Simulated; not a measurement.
# GeCu2S4Zn, a composed functional: a self-consistent calculation at fixed positions

Program: an electronic-structure code (development build), plane waves with its own PAW datasets. The cell is a known structure type with other elements put in, then strained and with its atoms displaced. It was generated, and needn't be a real material.

## Input

Lengths are in Å, energies in eV and positions fractional. Keys for the starting density, mixing and convergence are left out.

```yaml
crystal:
  lattice:
    - [-0.103653, 5.365621, -0.029081]
    - [5.214539, -0.103653, -0.126699]
    - [2.677259, 2.658944, -5.32333]
  atoms:
    - { symbol: Ge, position: [0.521832, 0.519857, 0.97575] }
    - { symbol: Cu, position: [0.258366, 0.721097, 0.515121] }
    - { symbol: Cu, position: [0.775961, 0.288892, 0.487506] }
    - { symbol: S, position: [0.421678, 0.41288, 0.736316] }
    - { symbol: S, position: [0.577308, 0.113689, 0.288961] }
    - { symbol: S, position: [0.866315, 0.867385, 0.737094] }
    - { symbol: S, position: [0.186106, 0.618871, 0.266124] }
    - { symbol: Zn, position: [0.998039, 0.000713, 0.017819] }
kpoints:
  mp_grid: { grid: [2, 2, 2], shift: [0, 0, 0] }
magnetization:
  spin_polarized: false
scf:
  occupations: { method: methfessel_paxton, width: 0.0374 }
hamiltonian:
  pseudopotentials: { kind: paw }
  xc:
    exchange: pbe
    correlation: pbe
    exx: { coeff: 0.17, omega: 0.178 }
basis:
  ecutwfc: 420
```

## Result

The hybrid ran on the mesh above. Its free energy and density were then corrected to a 4×4×4 mesh, by adding the change that a PBE run showed between the two meshes.

- Free energy: -24475.7949 eV per cell, -3059.4744 eV per atom (its zero depends on the PAW datasets)
- Valence electrons: 88
- k-points at the start of the run: 8
- Spin: not polarised

Electrons near each atom are the smooth valence density's integral over a sphere (radii in Å: Ge 1.40, Cu 1.40, S 1.32, Zn 1.40). The spheres may overlap, only waves up to 11 Å⁻¹ are summed, and the values aren't ionic charges.

| Atom | Electrons |
|---|---|
| Ge 1 | 13.60 |
| Cu 2 | 19.33 |
| Cu 3 | 18.83 |
| S 4 | 5.67 |
| S 5 | 5.51 |
| S 6 | 5.63 |
| S 7 | 5.64 |
| Zn 8 | 11.06 |

Long-wave Fourier components of the smooth valence density, as its integral over the cell times exp(-iG·r), in electrons:

| h k l | d, Å | Re | Im |
|---|---|---|---|
| 0 0 1 | 5.241 | -14.5 | 1.00 |
| 1 0 1 | 4.798 | -2.89 | -0.38 |
| 0 1 1 | 4.755 | 1.48 | -2.12 |
| 1 0 0 | 4.750 | -2.65 | 0.76 |
| 0 1 0 | 4.577 | -9.16 | 2.63 |
| 1 -1 0 | 3.812 | -11.0 | 2.92 |
| 1 1 1 | 3.664 | -11.1 | 2.23 |
| 1 -1 -1 | 3.122 | 47.5 | -13.4 |
| 1 1 2 | 3.064 | 44.9 | -16.2 |
| 1 -1 1 | 3.045 | 47.5 | 8.57 |
| 0 1 2 | 2.968 | -1.21 | -3.73 |
| 1 1 0 | 2.945 | 46.0 | 3.23 |
| 1 0 2 | 2.944 | -2.99 | -3.10 |
| 1 0 -1 | 2.911 | -2.50 | 3.39 |

This state isn't known to be the ground state.
